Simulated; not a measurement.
# HoNi5, PBE: a self-consistent calculation at fixed positions

Program: an electronic-structure code (development build), plane waves with its own PAW datasets. The cell is disordered. It was generated, and needn't be a real material.

## Input

Lengths are in Å, energies in eV and positions fractional. Keys for the starting density, mixing and convergence are left out.

```yaml
crystal:
  lattice:
    - [4.027206, -0.863788, -0.51622]
    - [-0.559964, 5.655483, -0.424306]
    - [-0.85042, -0.204383, 4.140201]
  atoms:
    - { symbol: Ho, position: [0.059391, 0.878401, 0.514793] }
    - { symbol: Ni, position: [0.440264, 0.55844, 0.536327] }
    - { symbol: Ni, position: [0.279336, 0.628773, 0.999999] }
    - { symbol: Ni, position: [0.711309, 0.412915, 0.995358] }
    - { symbol: Ni, position: [0.633898, 0.191449, 0.409589] }
    - { symbol: Ni, position: [0.746536, 0.01531, 0.943711] }
kpoints:
  mp_grid: { grid: [5, 4, 5], shift: [0.5, 0.5, 0.0] }
magnetization:
  spin_polarized: false
scf:
  occupations: { method: fermi_dirac }
  lower_state_search: "off"
hamiltonian:
  pseudopotentials: { kind: paw }
  xc: pbe
basis:
  ecutwfc: 420
```

## Result

- Free energy: -40514.1195 eV per cell, -6752.3533 eV per atom (its zero depends on the PAW datasets)
- Energy extrapolated to zero smearing: -40513.6399 eV per cell
- Valence electrons: 111
- k-points at the start of the run: 50
- Spin: not polarised

Electrons near each atom are the smooth valence density's integral over a sphere (radii in Å: Ho 1.40, Ni 1.38). The spheres may overlap, only waves up to 11 Å⁻¹ are summed, and the values aren't ionic charges.

| Atom | Electrons |
|---|---|
| Ho 1 | 19.16 |
| Ni 2 | 17.76 |
| Ni 3 | 17.74 |
| Ni 4 | 17.77 |
| Ni 5 | 17.64 |
| Ni 6 | 17.71 |

Long-wave Fourier components of the smooth valence density, as its integral over the cell times exp(-iG·r), in electrons:

| h k l | d, Å | Re | Im |
|---|---|---|---|
| 0 1 0 | 5.329 | -5.44 | 4.72 |
| 0 0 1 | 3.938 | 1.17 | 2.45 |
| 1 0 0 | 3.713 | -16.0 | 14.7 |
| 1 -1 0 | 3.696 | -11.4 | 3.50 |
| 0 1 -1 | 3.542 | -2.06 | -2.08 |
| 1 0 -1 | 3.358 | -0.91 | 11.4 |
| 1 -1 -1 | 3.024 | -10.4 | 9.18 |
| 0 1 1 | 2.891 | -17.6 | -2.05 |
| 1 1 -1 | 2.688 | -9.72 | -5.91 |
| 0 2 0 | 2.664 | 18.3 | -8.56 |
| 1 1 0 | 2.651 | 50.5 | 26.8 |
| 1 -2 0 | 2.632 | 9.63 | -16.6 |
| 0 2 -1 | 2.459 | 17.7 | -11.5 |
| 1 -1 1 | 2.454 | -23.1 | 23.6 |

This state isn't known to be the ground state.
